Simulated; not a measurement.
# CuNaS2, PBE: a self-consistent calculation at fixed positions

Program: an electronic-structure code (development build), plane waves with its own PAW datasets. The cell is a known structure type with other elements put in, at an estimated volume. It was generated, and needn't be a real material.

## Input

Lengths are in Å, energies in eV and positions fractional. Keys for the starting density, mixing and convergence are left out.

```yaml
crystal:
  lattice:
    - [3.66251521, 0.0, 0.0]
    - [-1.8312571, 3.17183322, 0.0]
    - [0.0, -2.11455212, 6.5569351]
  atoms:
    - { symbol: Cu, position: [0.1481, 0.2962, 0.4443], spin: 1, spin_axis: [1.0, 0.0, 0.0] }
    - { symbol: Na, position: [0.0, 0.0, 0.0] }
    - { symbol: S, position: [0.2657, 0.5314, 0.7971] }
    - { symbol: S, position: [0.7425, 0.485, 0.2275] }
kpoints:
  mp_grid: { grid: [6, 6, 3], shift: [0.0, 0.0, 0.0] }
magnetization:
  noncollinear: true
  spin_orbit: false
  spin_spiral: { q: [0.142857, 0.0, 0.0] }
scf:
  occupations: { method: fermi_dirac, width: 0.0818 }
hamiltonian:
  pseudopotentials: { kind: paw }
  xc: pbe
basis:
  ecutwfc: 420
```

## Result

- Free energy: -9915.5009 eV per cell, -2478.8752 eV per atom (its zero depends on the PAW datasets)
- Energy extrapolated to zero smearing: -9915.4479 eV per cell
- Valence electrons: 40
- k-points at the start of the run: 56
- Spin: spinor wavefunctions, with every site's spin moment under 0.01 μB

Electrons near each atom are the smooth valence density's integral over a sphere (radii in Å: Cu 1.40, Na 1.40, S 1.32). The spheres may overlap, only waves up to 11 Å⁻¹ are summed, and the values aren't ionic charges.

| Atom | Electrons |
|---|---|
| Cu 1 | 18.24 |
| Na 2 | 8.72 |
| S 3 | 5.17 |
| S 4 | 5.22 |

Long-wave Fourier components of the smooth valence density, as its integral over the cell times exp(-iG·r), in electrons:

| h k l | d, Å | Re | Im |
|---|---|---|---|
| 0 0 1 | 6.557 | -6.24 | -6.21 |
| 0 0 2 | 3.279 | 13.0 | 10.5 |
| 0 1 -1 | 3.131 | 15.2 | 11.8 |
| 1 0 0 | 3.131 | 15.2 | -11.8 |
| 1 -1 0 | 3.131 | 15.2 | 11.8 |
| 0 1 0 | 3.019 | -2.66 | -13.7 |
| 1 0 -1 | 3.019 | -2.67 | 13.7 |
| 1 -1 1 | 3.019 | -2.66 | -13.7 |
| 1 0 1 | 2.666 | -1.24 | 7.09 |
| 1 -1 -1 | 2.666 | -1.24 | -7.09 |
| 0 1 -2 | 2.666 | -1.24 | -7.09 |
| 1 0 -2 | 2.469 | 4.09 | -13.2 |
| 1 -1 2 | 2.469 | 4.10 | 13.2 |
| 0 1 1 | 2.469 | 4.10 | 13.2 |

This state isn't known to be the ground state.
